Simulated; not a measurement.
# K2Cl10, PBE: a self-consistent calculation at fixed positions

Program: an electronic-structure code (development build), plane waves with its own PAW datasets. The cell is a known structure type with other elements put in, then strained and with its atoms displaced. It was generated, and needn't be a real material.

## Input

Lengths are in Å, energies in eV and positions fractional. Keys for the starting density, mixing and convergence are left out.

```yaml
crystal:
  lattice:
    - [5.305826, 0.001962, -0.001813]
    - [-0.009044, 8.06783, -0.003764]
    - [-0.338205, 0.006809, 9.122195]
  atoms:
    - { symbol: K, position: [0.566024, 0.085943, 0.626339] }
    - { symbol: K, position: [0.580647, 0.917664, 0.127137] }
    - { symbol: Cl, position: [0.470314, 0.720693, 0.782257] }
    - { symbol: Cl, position: [0.446954, 0.280181, 0.279589] }
    - { symbol: Cl, position: [0.086866, 0.477731, 0.143162] }
    - { symbol: Cl, position: [0.169319, 0.921976, 0.849908] }
    - { symbol: Cl, position: [0.807009, 0.593753, 0.019164] }
    - { symbol: Cl, position: [0.09294, 0.523627, 0.631451] }
    - { symbol: Cl, position: [0.813762, 0.417224, 0.51408] }
    - { symbol: Cl, position: [0.171091, 0.089341, 0.353176] }
    - { symbol: Cl, position: [0.8846, 0.878077, 0.408315] }
    - { symbol: Cl, position: [0.867224, 0.113871, 0.8991] }
kpoints:
  mp_grid: { grid: [4, 3, 2], shift: [0.0, 0.5, 0.5] }
magnetization:
  spin_polarized: false
scf:
  occupations: { method: fermi_dirac }
  lower_state_search: "off"
hamiltonian:
  pseudopotentials: { kind: paw }
  xc: pbe
basis:
  ecutwfc: 420
```

## Result

- Free energy: -13878.2031 eV per cell, -1156.5169 eV per atom (its zero depends on the PAW datasets)
- Energy extrapolated to zero smearing: -13878.2030 eV per cell
- Valence electrons: 88
- k-points at the start of the run: 12
- Spin: not polarised

Electrons near each atom are the smooth valence density's integral over a sphere (radii in Å: K 1.40, Cl 1.28). The spheres may overlap, only waves up to 11 Å⁻¹ are summed, and the values aren't ionic charges.

| Atom | Electrons |
|---|---|
| K 1 | 7.82 |
| K 2 | 7.82 |
| Cl 3 | 6.09 |
| Cl 4 | 6.13 |
| Cl 5 | 6.17 |
| Cl 6 | 6.10 |
| Cl 7 | 6.20 |
| Cl 8 | 6.24 |
| Cl 9 | 6.27 |
| Cl 10 | 6.13 |
| Cl 11 | 6.15 |
| Cl 12 | 6.16 |

Long-wave Fourier components of the smooth valence density, as its integral over the cell times exp(-iG·r), in electrons:

| h k l | d, Å | Re | Im |
|---|---|---|---|
| 0 0 1 | 9.122 | -0.63 | -0.17 |
| 0 1 0 | 8.068 | 8.44 | 0.19 |
| 0 1 1 | 6.044 | -6.28 | 10.3 |
| 0 1 -1 | 6.043 | 7.46 | 8.44 |
| 1 0 0 | 5.302 | 3.44 | 6.06 |
| 1 0 -1 | 4.660 | -0.24 | 1.82 |
| 0 0 2 | 4.561 | -0.66 | -1.98 |
| 1 0 1 | 4.511 | -1.27 | 0.41 |
| 1 -1 0 | 4.432 | -9.06 | 0.37 |
| 1 1 0 | 4.429 | -11.8 | 1.05 |
| 1 -1 -1 | 4.037 | 5.46 | 18.3 |
| 1 1 -1 | 4.034 | -5.16 | -18.2 |
| 0 2 0 | 4.034 | 16.0 | -0.72 |
| 0 1 2 | 3.971 | -4.63 | 14.2 |

This state isn't known to be the ground state.
